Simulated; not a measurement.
# Eu2Os3B5, a composed functional: a self-consistent calculation at fixed positions

Program: an electronic-structure code (development build), plane waves with its own PAW datasets. The cell matches entry 1511542 of the Crystallography Open Database, at 1.027 times its volume per atom.

## Input

Lengths are in Å, energies in eV and positions fractional. Keys for the starting density, mixing and convergence are left out.

```yaml
crystal:
  lattice:
    - [0.0, 4.107255, 0.0]
    - [0.652631, -2.053628, 5.359378]
    - [6.689045, -2.053628, 0.0]
  atoms:
    - { symbol: Eu, position: [0.0527, 0.4389, 0.2321] }
    - { symbol: Eu, position: [0.3817, 0.5611, 0.7679] }
    - { symbol: Os, position: [0.868, 0.8641, 0.4043] }
    - { symbol: Os, position: [0.5996, 0.1359, 0.5957] }
    - { symbol: B, position: [0.474, 0.065, 0.879] }
    - { symbol: B, position: [0.53, 0.935, 0.121] }
    - { symbol: Os, position: [0.0, 0.0, 0.0] }
    - { symbol: B, position: [0.733, 0.5, 0.5] }
    - { symbol: B, position: [0.358, 0.977, 0.313] }
    - { symbol: B, position: [0.068, 0.023, 0.687] }
kpoints:
  mp_grid: { grid: [5, 4, 3], shift: [0.5, 0.0, 0.5] }
magnetization:
  spin_polarized: false
scf:
  occupations: { method: gaussian, width: 0.0148 }
  lower_state_search: "off"
hamiltonian:
  pseudopotentials: { kind: paw }
  xc: { exchange: { rpbe: 0.49, pbe: 0.51 }, correlation: pbe }
basis:
  ecutwfc: 420
```

## Result

- Free energy: -52489.1130 eV per cell, -5248.9113 eV per atom (its zero depends on the PAW datasets)
- Energy extrapolated to zero smearing: -52489.1101 eV per cell
- Valence electrons: 97
- k-points at the start of the run: 31
- Spin: not polarised

Electrons near each atom are the smooth valence density's integral over a sphere (radii in Å: Eu 1.40, Os 1.40, B 1.15). The spheres may overlap, only waves up to 11 Å⁻¹ are summed, and the values aren't ionic charges.

| Atom | Electrons |
|---|---|
| Eu 1 | 14.75 |
| Eu 2 | 14.75 |
| Os 3 | 15.28 |
| Os 4 | 15.28 |
| B 5 | 3.35 |
| B 6 | 3.35 |
| Os 7 | 15.10 |
| B 8 | 3.18 |
| B 9 | 3.17 |
| B 10 | 3.17 |

Long-wave Fourier components of the smooth valence density, as its integral over the cell times exp(-iG·r), in electrons:

| h k l | d, Å | Re | Im |
|---|---|---|---|
| 0 0 1 | 6.640 | -6.78 | 0.00 |
| 0 1 0 | 5.359 | 11.7 | 0.00 |
| 0 1 1 | 4.441 | 2.56 | 0.00 |
| 0 1 -1 | 3.944 | -2.69 | 0.00 |
| 1 0 0 | 3.728 | 8.66 | 2.83 |
| 1 -1 -1 | 3.728 | 8.66 | 2.83 |
| 1 0 -1 | 3.643 | 5.08 | 11.3 |
| 1 -1 0 | 3.643 | 5.07 | 11.3 |
| 0 0 2 | 3.320 | -3.71 | 0.00 |
| 0 1 2 | 2.989 | 14.0 | 0.00 |
| 1 0 1 | 2.963 | 12.2 | -33.2 |
| 1 -1 -2 | 2.963 | 12.2 | -33.2 |
| 1 0 -2 | 2.838 | 5.52 | 8.38 |
| 1 -1 1 | 2.838 | 5.51 | 8.38 |

This state isn't known to be the ground state.
